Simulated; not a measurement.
# MnMgF3, a composed functional: a self-consistent calculation at fixed positions

Program: an electronic-structure code (development build), plane waves with its own PAW datasets. The cell is a known structure type with other elements put in, at an estimated volume. It was generated, and needn't be a real material.

## Input

Lengths are in Å, energies in eV and positions fractional. Keys for the starting density, mixing and convergence are left out.

```yaml
crystal:
  lattice:
    - [3.73942517, 0.0, 0.0]
    - [0.0, 3.73942517, 0.0]
    - [0.0, 0.0, 3.73942517]
  atoms:
    - { symbol: Mn, position: [0.0, 0.0, 0.0], spin: 4.5 }
    - { symbol: Mg, position: [0.5, 0.5, 0.5] }
    - { symbol: F, position: [0.5, 0.0, 0.0] }
    - { symbol: F, position: [0.0, 0.5, 0.0] }
    - { symbol: F, position: [0.0, 0.0, 0.5] }
kpoints:
  mp_grid: { grid: [3, 3, 3], shift: [0, 0, 0] }
magnetization:
  spin_polarized: true
scf:
  occupations: { method: fermi_dirac, width: 0.0455 }
hamiltonian:
  pseudopotentials: { kind: paw }
  xc: { preset: r2scan0, exx: 0.141 }
basis:
  ecutwfc: 500
```

## Result

The hybrid ran on the mesh above. Its free energy and density were then corrected to a 5×5×5 mesh, by adding the change that an r2SCAN run showed between the two meshes.

- Free energy: -8258.5771 eV per cell, -1651.7154 eV per atom (its zero depends on the PAW datasets)
- Valence electrons: 46
- k-points at the start of the run: 4
- Spin: collinear
- Total spin moment of the cell: about 5.5 μB

Electrons near each atom are the smooth valence density's integral over a sphere (radii in Å: Mn 1.40, Mg 1.40, F 0.96). The spheres may overlap, only waves up to 11 Å⁻¹ are summed, and the values aren't ionic charges. The spin moments are the program's own, from other spheres that don't overlap.

| Atom | Electrons | Spin moment, μB |
|---|---|---|
| Mn 1 | 16.05 | 3.97 |
| Mg 2 | 8.74 | 0.17 |
| F 3 | 6.88 | 0.14 |
| F 4 | 6.88 | 0.14 |
| F 5 | 6.88 | 0.14 |

Long-wave Fourier components of the smooth valence density, as its integral over the cell times exp(-iG·r), in electrons:

| h k l | d, Å | Re | Im |
|---|---|---|---|
| 0 0 1 | 3.739 | 9.91 | 0.00 |
| 0 1 0 | 3.739 | 9.91 | 0.00 |
| 1 0 0 | 3.739 | 9.91 | 0.00 |
| 0 1 1 | 2.644 | 11.2 | 0.00 |
| 0 1 -1 | 2.644 | 11.2 | 0.00 |
| 1 0 1 | 2.644 | 11.2 | 0.00 |
| 1 0 -1 | 2.644 | 11.2 | 0.00 |
| 1 1 0 | 2.644 | 11.2 | 0.00 |
| 1 -1 0 | 2.644 | 11.2 | 0.00 |
| 1 1 1 | 2.159 | -10.8 | 0.00 |
| 1 1 -1 | 2.159 | -10.8 | 0.00 |
| 1 -1 1 | 2.159 | -10.8 | 0.00 |
| 1 -1 -1 | 2.159 | -10.8 | 0.00 |
| 0 0 2 | 1.870 | 23.9 | 0.00 |

This state isn't known to be the ground state.
